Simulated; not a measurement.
# Ag2Ge2Ca, PBE: a self-consistent calculation at fixed positions

Program: an electronic-structure code (development build), plane waves with its own PAW datasets. The cell matches entry 7209366 of the Crystallography Open Database, at 1.042 times its volume per atom.

## Input

Lengths are in Å, energies in eV and positions fractional. Keys for the starting density, mixing and convergence are left out.

```yaml
crystal:
  lattice:
    - [0.0, 4.389958, 0.0]
    - [4.389958, 0.0, 0.0]
    - [2.194979, 2.194979, -5.540675]
  atoms:
    - { symbol: Ag, position: [0.75, 0.25, 0.5] }
    - { symbol: Ag, position: [0.25, 0.75, 0.5] }
    - { symbol: Ge, position: [0.389, 0.389, 0.222] }
    - { symbol: Ge, position: [0.611, 0.611, 0.778] }
    - { symbol: Ca, position: [0.0, 0.0, 0.0] }
kpoints:
  mp_grid: { grid: [5, 5, 3], shift: [0.5, 0.5, 0.0] }
magnetization:
  spin_polarized: false
scf:
  occupations: { method: fermi_dirac }
  lower_state_search: "off"
hamiltonian:
  pseudopotentials: { kind: paw }
  xc: pbe
basis:
  ecutwfc: 420
```

## Result

- Free energy: -25589.4934 eV per cell, -5117.8987 eV per atom (its zero depends on the PAW datasets)
- Energy extrapolated to zero smearing: -25589.4641 eV per cell
- Valence electrons: 76
- k-points at the start of the run: 24
- Spin: not polarised

Electrons near each atom are the smooth valence density's integral over a sphere (radii in Å: Ag 1.40, Ge 1.40, Ca 1.40). The spheres may overlap, only waves up to 11 Å⁻¹ are summed, and the values aren't ionic charges.

| Atom | Electrons |
|---|---|
| Ag 1 | 18.09 |
| Ag 2 | 18.09 |
| Ge 3 | 12.99 |
| Ge 4 | 12.99 |
| Ca 5 | 8.33 |

Long-wave Fourier components of the smooth valence density, as its integral over the cell times exp(-iG·r), in electrons:

| h k l | d, Å | Re | Im |
|---|---|---|---|
| 0 0 1 | 5.541 | -21.0 | 0.00 |
| 0 1 0 | 4.081 | -10.3 | 0.00 |
| 0 1 1 | 4.081 | -10.3 | 0.00 |
| 1 0 0 | 4.081 | -10.3 | 0.00 |
| 1 0 1 | 4.081 | -10.3 | 0.00 |
| 1 1 1 | 3.104 | -0.50 | 0.00 |
| 1 -1 0 | 3.104 | -0.50 | 0.00 |
| 0 1 2 | 2.826 | 14.6 | 0.00 |
| 0 1 -1 | 2.826 | 14.6 | 0.00 |
| 1 0 2 | 2.826 | 14.6 | 0.00 |
| 1 0 -1 | 2.826 | 14.6 | 0.00 |
| 0 0 2 | 2.770 | 11.6 | 0.00 |
| 1 1 0 | 2.708 | 31.5 | 0.00 |
| 1 1 2 | 2.708 | 31.5 | 0.00 |

This state isn't known to be the ground state.
